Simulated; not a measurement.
# Ge2NPd2, PBE: a self-consistent calculation at fixed positions

Program: an electronic-structure code (development build), plane waves with its own PAW datasets. The cell is a known structure type with other elements put in, then strained and with its atoms displaced. It was generated, and needn't be a real material.

## Input

Lengths are in Å, energies in eV and positions fractional. Keys for the starting density, mixing and convergence are left out.

```yaml
crystal:
  lattice:
    - [0.013379, 3.828837, -0.004565]
    - [3.785498, 0.013379, 0.013819]
    - [1.883013, 1.926534, -4.537557]
  atoms:
    - { symbol: Ge, position: [0.391918, 0.380303, 0.242141] }
    - { symbol: Ge, position: [0.606786, 0.607426, 0.777715] }
    - { symbol: "N", position: [0.997826, 0.001298, 0.987174] }
    - { symbol: Pd, position: [0.758327, 0.257833, 0.482643] }
    - { symbol: Pd, position: [0.259449, 0.761569, 0.488615] }
kpoints:
  mp_grid: { grid: [5, 5, 4], shift: [0.0, 0.5, 0.5] }
magnetization:
  spin_polarized: false
scf:
  occupations: { method: fermi_dirac }
  lower_state_search: "off"
hamiltonian:
  pseudopotentials: { kind: paw }
  xc: pbe
basis:
  ecutwfc: 420
```

## Result

- Free energy: -22913.0481 eV per cell, -4582.6096 eV per atom (its zero depends on the PAW datasets)
- Energy extrapolated to zero smearing: -22913.0213 eV per cell
- Valence electrons: 69
- k-points at the start of the run: 50
- Spin: not polarised

Electrons near each atom are the smooth valence density's integral over a sphere (radii in Å: Ge 1.40, N 1.02, Pd 1.40). The spheres may overlap, only waves up to 11 Å⁻¹ are summed, and the values aren't ionic charges.

| Atom | Electrons |
|---|---|
| Ge 1 | 14.41 |
| Ge 2 | 13.85 |
| N 3 | 4.33 |
| Pd 4 | 18.04 |
| Pd 5 | 18.05 |

Long-wave Fourier components of the smooth valence density, as its integral over the cell times exp(-iG·r), in electrons:

| h k l | d, Å | Re | Im |
|---|---|---|---|
| 0 0 1 | 4.542 | -22.4 | -2.49 |
| 1 0 1 | 3.531 | -10.5 | 1.24 |
| 1 0 0 | 3.525 | -12.7 | -0.02 |
| 0 1 0 | 3.503 | -11.8 | -0.67 |
| 0 1 1 | 3.485 | -12.4 | 0.62 |
| 1 1 1 | 2.701 | -0.14 | 0.46 |
| 1 -1 0 | 2.682 | -0.08 | -0.68 |
| 1 0 2 | 2.378 | 12.1 | -0.88 |
| 0 1 -1 | 2.373 | 12.0 | 0.68 |
| 1 0 -1 | 2.372 | 11.2 | 0.43 |
| 0 1 2 | 2.356 | 13.2 | -0.32 |
| 1 1 0 | 2.325 | 23.5 | -1.96 |
| 1 1 2 | 2.318 | 21.1 | 1.50 |
| 1 -1 1 | 2.317 | 21.6 | 1.85 |

This state isn't known to be the ground state.
